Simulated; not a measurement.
# Br3Os, PBE: a self-consistent calculation at fixed positions

Program: an electronic-structure code (development build), plane waves with its own PAW datasets. The cell is a crystal's, with a point defect. It was generated, and needn't be a real material.

## Input

Lengths are in Å, energies in eV and positions fractional. Keys for the starting density, mixing and convergence are left out.

```yaml
crystal:
  lattice:
    - [4.079179, 4.217946, -0.00689]
    - [4.089327, -4.227609, 0.027292]
    - [-0.00916, 0.014615, -3.679819]
  atoms:
    - { symbol: Br, position: [0.189123, 0.813408, 0.510323] }
    - { symbol: Br, position: [0.812826, 0.195589, 0.503281] }
    - { symbol: Os, position: [0.988752, 0.008204, 0.007253] }
    - { symbol: Br, position: [0.715572, 0.720996, 0.995258] }
kpoints:
  mp_grid: { grid: [3, 3, 5], shift: [0.5, 0.0, 0.0] }
magnetization:
  spin_polarized: false
scf:
  occupations: { method: fermi_dirac }
  lower_state_search: "off"
hamiltonian:
  pseudopotentials: { kind: paw }
  xc: pbe
basis:
  ecutwfc: 420
```

## Result

- Free energy: -19732.8917 eV per cell, -4933.2229 eV per atom (its zero depends on the PAW datasets)
- Energy extrapolated to zero smearing: -19732.8129 eV per cell
- Valence electrons: 37
- k-points at the start of the run: 23
- Spin: not polarised

Electrons near each atom are the smooth valence density's integral over a sphere (radii in Å: Br 1.40, Os 1.40). The spheres may overlap, only waves up to 11 Å⁻¹ are summed, and the values aren't ionic charges.

| Atom | Electrons |
|---|---|
| Br 1 | 6.19 |
| Br 2 | 6.29 |
| Os 3 | 15.04 |
| Br 4 | 6.21 |

Long-wave Fourier components of the smooth valence density, as the integral over the cell of the density times exp(-iG·r), in electrons:

| h k l | d, Å | Re | Im |
|---|---|---|---|
| 0 1 0 | 5.878 | 16.5 | 4.78 |
| 1 0 0 | 5.864 | 16.5 | 6.44 |
| 1 -1 0 | 4.223 | 9.62 | 1.43 |
| 1 1 0 | 4.084 | 16.0 | -1.75 |
| 0 0 1 | 3.680 | 6.80 | -0.04 |
| 0 1 -1 | 3.132 | 6.93 | 2.99 |
| 1 0 1 | 3.120 | 6.53 | 3.39 |
| 1 0 -1 | 3.114 | 6.37 | 4.06 |
| 0 1 1 | 3.106 | 6.45 | 2.27 |
| 0 2 0 | 2.939 | 2.45 | -1.58 |
| 2 0 0 | 2.932 | 2.60 | 0.30 |
| 1 -1 1 | 2.785 | 14.2 | 0.74 |
| 1 -1 -1 | 2.763 | 13.8 | 1.63 |
| 1 1 -1 | 2.741 | 1.39 | -0.22 |

This state isn't known to be the ground state.
